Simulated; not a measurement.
# Er4Te4, a composed functional: a self-consistent calculation at fixed positions

Program: an electronic-structure code (development build), plane waves with its own PAW datasets. The cell is strained, with displaced atoms. It was generated, and needn't be a real material.

## Input

Lengths are in Å, energies in eV and positions fractional. Keys for the starting density, mixing and convergence are left out.

```yaml
crystal:
  lattice:
    - [-2.920395, 0.016701, 2.989936]
    - [2.917892, -6.019719, 2.954031]
    - [2.968274, 6.103503, 3.071217]
  atoms:
    - { symbol: Er, position: [0.992841, 0.99884, 0.995945] }
    - { symbol: Er, position: [0.998456, 0.499698, 0.497197] }
    - { symbol: Er, position: [0.506207, 0.997847, 0.499081] }
    - { symbol: Er, position: [0.496827, 0.499857, 0.993569] }
    - { symbol: Te, position: [0.990705, 0.242359, 0.74313] }
    - { symbol: Te, position: [0.004314, 0.747428, 0.259059] }
    - { symbol: Te, position: [0.501849, 0.250287, 0.245035] }
    - { symbol: Te, position: [0.505479, 0.748207, 0.748154] }
kpoints:
  mp_grid: { grid: [4, 3, 3], shift: [0.5, 0.5, 0.0] }
magnetization:
  spin_polarized: false
scf:
  occupations: { method: fermi_dirac }
  lower_state_search: standard
hamiltonian:
  pseudopotentials: { kind: paw }
  xc: { exchange: r2scan, correlation: pbesol }
basis:
  ecutwfc: 500
```

## Result

- Free energy: -76463.5358 eV per cell, -9557.9420 eV per atom (its zero depends on the PAW datasets)
- Energy extrapolated to zero smearing: -76462.8038 eV per cell
- Valence electrons: 152
- k-points at the start of the run: 18
- Spin: not polarised

Electrons near each atom are the smooth valence density's integral over a sphere (radii in Å: Er 1.40, Te 1.40). The spheres may overlap, only waves up to 11 Å⁻¹ are summed, and the values aren't ionic charges.

| Atom | Electrons |
|---|---|
| Er 1 | 20.08 |
| Er 2 | 20.10 |
| Er 3 | 20.10 |
| Er 4 | 20.07 |
| Te 5 | 14.42 |
| Te 6 | 14.42 |
| Te 7 | 14.41 |
| Te 8 | 14.43 |

Long-wave Fourier components of the smooth valence density, as its integral over the cell times exp(-iG·r), in electrons:

| h k l | d, Å | Re | Im |
|---|---|---|---|
| 0 0 1 | 6.979 | -1.18 | 0.86 |
| 0 1 0 | 6.853 | 0.27 | 0.37 |
| 0 1 -1 | 6.061 | 0.04 | -1.59 |
| 0 1 1 | 4.210 | -0.04 | -0.17 |
| 1 0 0 | 4.178 | -0.02 | 2.21 |
| 0 1 -2 | 3.671 | 2.50 | 1.24 |
| 1 0 1 | 3.623 | -2.52 | -0.84 |
| 0 2 -1 | 3.615 | -0.12 | -0.89 |
| 1 1 0 | 3.591 | 1.15 | 1.47 |
| 1 0 -1 | 3.548 | -0.14 | 0.05 |
| 1 -1 0 | 3.544 | -0.20 | 1.63 |
| 0 0 2 | 3.490 | 20.9 | 2.23 |
| 1 -1 1 | 3.452 | 20.9 | 2.24 |
| 1 1 -1 | 3.428 | 20.9 | -0.79 |

This state isn't known to be the ground state.
